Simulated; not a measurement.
# I2Tm2, PBE: a self-consistent calculation at fixed positions

Program: an electronic-structure code (development build), plane waves with its own PAW datasets. The cell is a known structure type with other elements put in, at an estimated volume. It was generated, and needn't be a real material.

## Input

Lengths are in Å, energies in eV and positions fractional. Keys for the starting density, mixing and convergence are left out.

```yaml
crystal:
  lattice:
    - [4.435842, 0.0, 0.0]
    - [0.0, 8.871684, 0.0]
    - [0.0, 0.0, 4.435842]
  atoms:
    - { symbol: I, position: [0.0, 0.0, 0.0] }
    - { symbol: I, position: [0.0, 0.5, 0.0] }
    - { symbol: Tm, position: [0.5, 0.25, 0.5], spin: 2.0 }
    - { symbol: Tm, position: [0.5, 0.75, 0.5], spin: -2.0 }
kpoints:
  mp_grid: { grid: [4, 2, 4], shift: [0.0, 0.5, 0.0] }
magnetization:
  spin_polarized: true
scf:
  occupations: { method: fermi_dirac }
hamiltonian:
  pseudopotentials: { kind: paw }
  xc: pbe
basis:
  ecutwfc: 420
```

## Result

- Free energy: -40851.4396 eV per cell, -10212.8599 eV per atom (its zero depends on the PAW datasets)
- Energy extrapolated to zero smearing: -40851.1679 eV per cell
- Valence electrons: 80
- k-points at the start of the run: 16 (the crystal's symmetry wasn't imposed)
- Spin: collinear
- Total spin moment of the cell: about 0.0 μB

Electrons near each atom are the smooth valence density's integral over a sphere (radii in Å: I 1.40, Tm 1.40). The spheres may overlap, only waves up to 11 Å⁻¹ are summed, and the values aren't ionic charges. The spin moments are the program's own, from other spheres that don't overlap.

| Atom | Electrons | Spin moment, μB |
|---|---|---|
| I 1 | 15.03 | 0.00 |
| I 2 | 15.03 | 0.00 |
| Tm 3 | 20.70 | 1.05 |
| Tm 4 | 20.70 | -1.05 |

Long-wave Fourier components of the smooth valence density, as its integral over the cell times exp(-iG·r), in electrons:

| h k l | d, Å | Re | Im |
|---|---|---|---|
| 0 0 1 | 4.436 | -11.1 | 0.00 |
| 0 2 0 | 4.436 | -11.2 | 0.00 |
| 1 0 0 | 4.436 | -11.1 | 0.00 |
| 0 2 1 | 3.137 | 53.4 | 0.00 |
| 0 2 -1 | 3.137 | 53.4 | 0.00 |
| 1 0 1 | 3.137 | 53.4 | 0.00 |
| 1 0 -1 | 3.137 | 53.4 | 0.00 |
| 1 2 0 | 3.137 | 53.4 | 0.00 |
| 1 -2 0 | 3.137 | 53.4 | 0.00 |
| 1 2 1 | 2.561 | -11.6 | 0.00 |
| 1 2 -1 | 2.561 | -11.6 | 0.00 |
| 1 -2 1 | 2.561 | -11.6 | 0.00 |
| 1 -2 -1 | 2.561 | -11.6 | 0.00 |
| 0 0 2 | 2.218 | 40.6 | 0.00 |

This state isn't known to be the ground state. An open f shell has many self-consistent states, and a run often ends in a higher one.
